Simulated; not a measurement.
# RbHgF3, a composed functional: a self-consistent calculation at fixed positions

Program: an electronic-structure code (development build), plane waves with its own PAW datasets. The cell is disordered. It was generated, and needn't be a real material.

## Input

Lengths are in Å, energies in eV and positions fractional. Keys for the starting density, mixing and convergence are left out.

```yaml
crystal:
  lattice:
    - [4.353347, 0.240005, -1.199883]
    - [0.257958, 4.41757, 0.997233]
    - [0.394531, -0.887521, 4.695446]
  atoms:
    - { symbol: Rb, position: [0.502099, 0.046636, 0.794172] }
    - { symbol: Hg, position: [0.801484, 0.561081, 0.337696] }
    - { symbol: F, position: [0.323405, 0.360983, 0.250268] }
    - { symbol: F, position: [0.912432, 0.061541, 0.403953] }
    - { symbol: F, position: [0.19629, 0.880139, 0.245369] }
kpoints:
  mp_grid: { grid: [4, 4, 4], shift: [0.0, 0.5, 0.0] }
magnetization:
  spin_polarized: false
scf:
  occupations: { method: fermi_dirac }
  lower_state_search: "off"
hamiltonian:
  pseudopotentials: { kind: paw }
  xc: { exchange: r2scan, correlation: pbesol }
basis:
  ecutwfc: 500
```

## Result

- Free energy: -19558.2167 eV per cell, -3911.6433 eV per atom (its zero depends on the PAW datasets)
- Energy extrapolated to zero smearing: -19558.1992 eV per cell
- Valence electrons: 50
- k-points at the start of the run: 32
- Spin: not polarised

Electrons near each atom are the smooth valence density's integral over a sphere (radii in Å: Rb 1.40, Hg 1.40, F 0.96). The spheres may overlap, only waves up to 11 Å⁻¹ are summed, and the values aren't ionic charges.

| Atom | Electrons |
|---|---|
| Rb 1 | 7.47 |
| Hg 2 | 18.30 |
| F 3 | 6.66 |
| F 4 | 6.69 |
| F 5 | 6.67 |

Long-wave Fourier components of the smooth valence density, as the integral over the cell of the density times exp(-iG·r), in electrons:

| h k l | d, Å | Re | Im |
|---|---|---|---|
| 0 0 1 | 4.701 | -11.9 | -24.4 |
| 0 1 0 | 4.525 | -2.30 | 1.20 |
| 1 0 0 | 4.432 | 3.57 | 6.47 |
| 1 0 -1 | 3.589 | -9.90 | 1.01 |
| 0 1 1 | 3.345 | 7.48 | 10.5 |
| 1 1 0 | 3.260 | -4.58 | -5.08 |
| 0 1 -1 | 3.182 | -0.40 | -12.1 |
| 1 -1 0 | 3.080 | 3.03 | -13.2 |
| 1 0 1 | 2.953 | -5.44 | -17.9 |
| 1 1 -1 | 2.823 | 4.76 | 6.79 |
| 1 -1 -1 | 2.801 | 6.19 | 11.1 |
| 1 1 1 | 2.555 | -6.29 | 1.66 |
| 1 -1 1 | 2.398 | -12.3 | -5.69 |
| 0 0 2 | 2.351 | -14.3 | 14.3 |

This state isn't known to be the ground state.
